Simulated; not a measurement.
# Hg8I4B4, a composed functional: a self-consistent calculation at fixed positions

Program: an electronic-structure code (development build), plane waves with its own PAW datasets. The cell is a known structure type with other elements put in, at an estimated volume. It was generated, and needn't be a real material.

## Input

Lengths are in Å, energies in eV and positions fractional. Keys for the starting density, mixing and convergence are left out.

```yaml
crystal:
  lattice:
    - [0.0, 6.901866, 0.0]
    - [8.70173, -3.450933, 0.0]
    - [1.333283, 0.0, -6.489494]
  atoms:
    - { symbol: Hg, position: [0.76004, 0.85326, 0.77805] }
    - { symbol: Hg, position: [0.90678, 0.14674, 0.72195] }
    - { symbol: Hg, position: [0.23996, 0.14674, 0.22195] }
    - { symbol: Hg, position: [0.09322, 0.85326, 0.27805] }
    - { symbol: Hg, position: [0.34078, 0.4898, 0.78933] }
    - { symbol: Hg, position: [0.85098, 0.5102, 0.71067] }
    - { symbol: Hg, position: [0.65922, 0.5102, 0.21067] }
    - { symbol: Hg, position: [0.14902, 0.4898, 0.28933] }
    - { symbol: I, position: [0.4464, 0.22788, 0.67677] }
    - { symbol: I, position: [0.21852, 0.77212, 0.82323] }
    - { symbol: I, position: [0.5536, 0.77212, 0.32323] }
    - { symbol: I, position: [0.78148, 0.22788, 0.17677] }
    - { symbol: B, position: [0.6605, 0.6056, 0.8411] }
    - { symbol: B, position: [0.0549, 0.3944, 0.6589] }
    - { symbol: B, position: [0.3395, 0.3944, 0.1589] }
    - { symbol: B, position: [0.9451, 0.6056, 0.3411] }
kpoints:
  mp_grid: { grid: [3, 2, 3], shift: [0.5, 0.5, 0.0] }
magnetization:
  spin_polarized: false
scf:
  occupations: { method: methfessel_paxton, width: 0.1138 }
  lower_state_search: "off"
hamiltonian:
  pseudopotentials: { kind: paw }
  xc:
    exchange: { pbe: { weight: 1.0, kappa: 0.994, mu: 0.251 } }
    correlation: { pbe: { weight: 1.0, beta: 0.0866 } }
basis:
  ecutwfc: 420
```

## Result

- Free energy: -141642.8055 eV per cell, -8852.6753 eV per atom (its zero depends on the PAW datasets)
- Energy extrapolated to zero smearing: -141642.8071 eV per cell
- Valence electrons: 240
- k-points at the start of the run: 9
- Spin: not polarised

Electrons near each atom are the smooth valence density's integral over a sphere (radii in Å: Hg 1.40, I 1.40, B 1.15). The spheres may overlap, only waves up to 11 Å⁻¹ are summed, and the values aren't ionic charges.

| Atom | Electrons |
|---|---|
| Hg 1 | 18.74 |
| Hg 2 | 18.74 |
| Hg 3 | 18.74 |
| Hg 4 | 18.74 |
| Hg 5 | 18.86 |
| Hg 6 | 18.85 |
| Hg 7 | 18.86 |
| Hg 8 | 18.85 |
| I 9 | 15.08 |
| I 10 | 15.08 |
| I 11 | 15.08 |
| I 12 | 15.08 |
| B 13 | 2.86 |
| B 14 | 2.86 |
| B 15 | 2.86 |
| B 16 | 2.86 |

Long-wave Fourier components of the smooth valence density, as its integral over the cell times exp(-iG·r), in electrons:

| h k l | d, Å | Re | Im |
|---|---|---|---|
| 0 1 0 | 8.524 | -29.1 | 0.00 |
| 1 0 0 | 6.397 | 13.4 | 0.00 |
| 1 -1 0 | 6.397 | 13.4 | 0.00 |
| 1 0 1 | 4.738 | -21.8 | 0.00 |
| 1 -1 -1 | 4.738 | 21.8 | 0.00 |
| 1 -1 1 | 4.393 | -15.1 | 0.00 |
| 1 0 -1 | 4.393 | 15.0 | 0.00 |
| 1 1 0 | 4.387 | 10.7 | 0.00 |
| 1 -2 0 | 4.387 | 10.7 | 0.00 |
| 0 2 0 | 4.262 | -2.74 | 0.00 |
| 1 1 1 | 3.929 | -12.5 | 0.00 |
| 1 -2 -1 | 3.929 | 12.5 | 0.00 |
| 2 -1 0 | 3.451 | -32.2 | 0.00 |
| 1 1 -1 | 3.398 | 42.4 | 0.00 |

This state isn't known to be the ground state.
